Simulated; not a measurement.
# Al4I2La4, a composed functional: a self-consistent calculation at fixed positions

Program: an electronic-structure code (development build), plane waves with its own PAW datasets. The cell is disordered. It was generated, and needn't be a real material.

## Input

Lengths are in Å, energies in eV and positions fractional. Keys for the starting density, mixing and convergence are left out.

```yaml
crystal:
  lattice:
    - [6.277755, 1.413961, -1.23242]
    - [-1.324408, 6.191075, -0.25756]
    - [0.679568, 0.613737, 8.004447]
  atoms:
    - { symbol: Al, position: [0.556538, 0.357283, 0.225059] }
    - { symbol: Al, position: [0.369863, 0.735217, 0.316638] }
    - { symbol: Al, position: [0.814132, 0.030889, 0.321632] }
    - { symbol: Al, position: [0.187999, 0.117936, 0.227932] }
    - { symbol: I, position: [0.041489, 0.668903, 0.019378] }
    - { symbol: I, position: [0.282975, 0.301931, 0.941523] }
    - { symbol: La, position: [0.728421, 0.240077, 0.773936] }
    - { symbol: La, position: [0.53673, 0.744521, 0.954876] }
    - { symbol: La, position: [0.208696, 0.01941, 0.610456] }
    - { symbol: La, position: [0.955182, 0.538293, 0.432759] }
kpoints:
  mp_grid: { grid: [3, 3, 3], shift: [0.5, 0.0, 0.0] }
magnetization:
  spin_polarized: false
scf:
  occupations: { method: fermi_dirac }
  lower_state_search: "off"
hamiltonian:
  pseudopotentials: { kind: paw }
  xc: { exchange: r2scan, correlation: pbe }
basis:
  ecutwfc: 500
```

## Result

- Free energy: -42271.3748 eV per cell, -4227.1375 eV per atom (its zero depends on the PAW datasets)
- Energy extrapolated to zero smearing: -42271.1875 eV per cell
- Valence electrons: 90
- k-points at the start of the run: 14
- Spin: not polarised

Electrons near each atom are the smooth valence density's integral over a sphere (radii in Å: Al 1.40, I 1.40, La 1.40). The spheres may overlap, only waves up to 11 Å⁻¹ are summed, and the values aren't ionic charges.

| Atom | Electrons |
|---|---|
| Al 1 | 1.93 |
| Al 2 | 1.89 |
| Al 3 | 1.85 |
| Al 4 | 1.98 |
| I 5 | 15.17 |
| I 6 | 15.23 |
| La 7 | 8.18 |
| La 8 | 8.22 |
| La 9 | 8.23 |
| La 10 | 8.16 |

Long-wave Fourier components of the smooth valence density, as the integral over the cell of the density times exp(-iG·r), in electrons:

| h k l | d, Å | Re | Im |
|---|---|---|---|
| 0 0 1 | 8.023 | 23.2 | 8.29 |
| 1 0 0 | 6.524 | 10.4 | -14.7 |
| 0 1 0 | 6.334 | -9.41 | -1.39 |
| 1 0 -1 | 5.301 | -6.00 | -4.15 |
| 0 1 1 | 5.016 | 0.55 | 9.46 |
| 0 1 -1 | 4.928 | -22.0 | -1.57 |
| 1 0 1 | 4.853 | -2.50 | -15.8 |
| 1 1 0 | 4.590 | -12.3 | 6.97 |
| 1 -1 0 | 4.500 | -3.09 | -10.7 |
| 1 1 -1 | 4.073 | -12.3 | 14.6 |
| 1 -1 -1 | 4.057 | 7.16 | 0.90 |
| 0 0 2 | 4.011 | 21.7 | 10.0 |
| 1 1 1 | 3.901 | -6.22 | 19.3 |
| 1 -1 1 | 3.805 | 6.03 | 5.81 |

This state isn't known to be the ground state.
